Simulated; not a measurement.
# CeC, HSE06: a self-consistent calculation at fixed positions

Program: an electronic-structure code (development build), plane waves with its own PAW datasets. The cell is a known structure type with other elements put in, at an estimated volume. It was generated, and needn't be a real material.

## Input

Lengths are in Å, energies in eV and positions fractional. Keys for the starting density, mixing and convergence are left out.

```yaml
crystal:
  lattice:
    - [0.0, 2.890084, 2.890084]
    - [2.890084, 0.0, 2.890084]
    - [2.890084, 2.890084, 0.0]
  atoms:
    - { symbol: Ce, position: [0.0, 0.0, 0.0], spin: 1.0 }
    - { symbol: C, position: [0.5, 0.5, 0.5], spin: 0.0 }
kpoints:
  mp_grid: { grid: [5, 5, 5], shift: [0, 0, 0] }
magnetization:
  spin_polarized: true
scf:
  occupations: { method: fermi_dirac, width: 0.0123 }
hamiltonian:
  pseudopotentials: { kind: paw }
  xc: hse06
basis:
  ecutwfc: 420
```

## Result

- Free energy: -6828.6936 eV per cell, -3414.3468 eV per atom (its zero depends on the PAW datasets)
- Energy extrapolated to zero smearing: -6828.6935 eV per cell
- Valence electrons: 16
- k-points at the start of the run: 10
- Spin: collinear
- Total spin moment of the cell: about 2.0 μB

Electrons near each atom are the smooth valence density's integral over a sphere (radii in Å: Ce 1.40, C 1.06). The spheres may overlap, only waves up to 11 Å⁻¹ are summed, and the values aren't ionic charges. The spin moments are the program's own, from other spheres that don't overlap.

| Atom | Electrons | Spin moment, μB |
|---|---|---|
| Ce 1 | 9.16 | 1.03 |
| C 2 | 3.34 | 0.78 |

Long-wave Fourier components of the smooth valence density, as its integral over the cell times exp(-iG·r), in electrons:

| h k l | d, Å | Re | Im |
|---|---|---|---|
| 0 0 1 | 3.337 | 2.75 | 0.00 |
| 0 1 0 | 3.337 | 2.61 | 0.00 |
| 1 0 0 | 3.337 | 2.75 | 0.00 |
| 1 1 1 | 3.337 | 2.61 | 0.00 |
| 0 1 1 | 2.890 | 6.58 | 0.00 |
| 1 0 1 | 2.890 | 6.47 | 0.00 |
| 1 1 0 | 2.890 | 6.58 | 0.00 |
| 0 1 -1 | 2.044 | 2.82 | 0.00 |
| 1 0 -1 | 2.044 | 2.75 | 0.00 |
| 1 1 2 | 2.044 | 2.82 | 0.00 |
| 1 2 1 | 2.044 | 3.00 | 0.00 |
| 1 -1 0 | 2.044 | 2.82 | 0.00 |
| 2 1 1 | 2.044 | 2.82 | 0.00 |
| 0 1 2 | 1.743 | 0.05 | 0.00 |

A later search on this cell and these settings reached a lower state, so the state above isn't the ground state. A hybrid can settle in a wrong state on a partly filled d or f shell, so these values are doubtful.
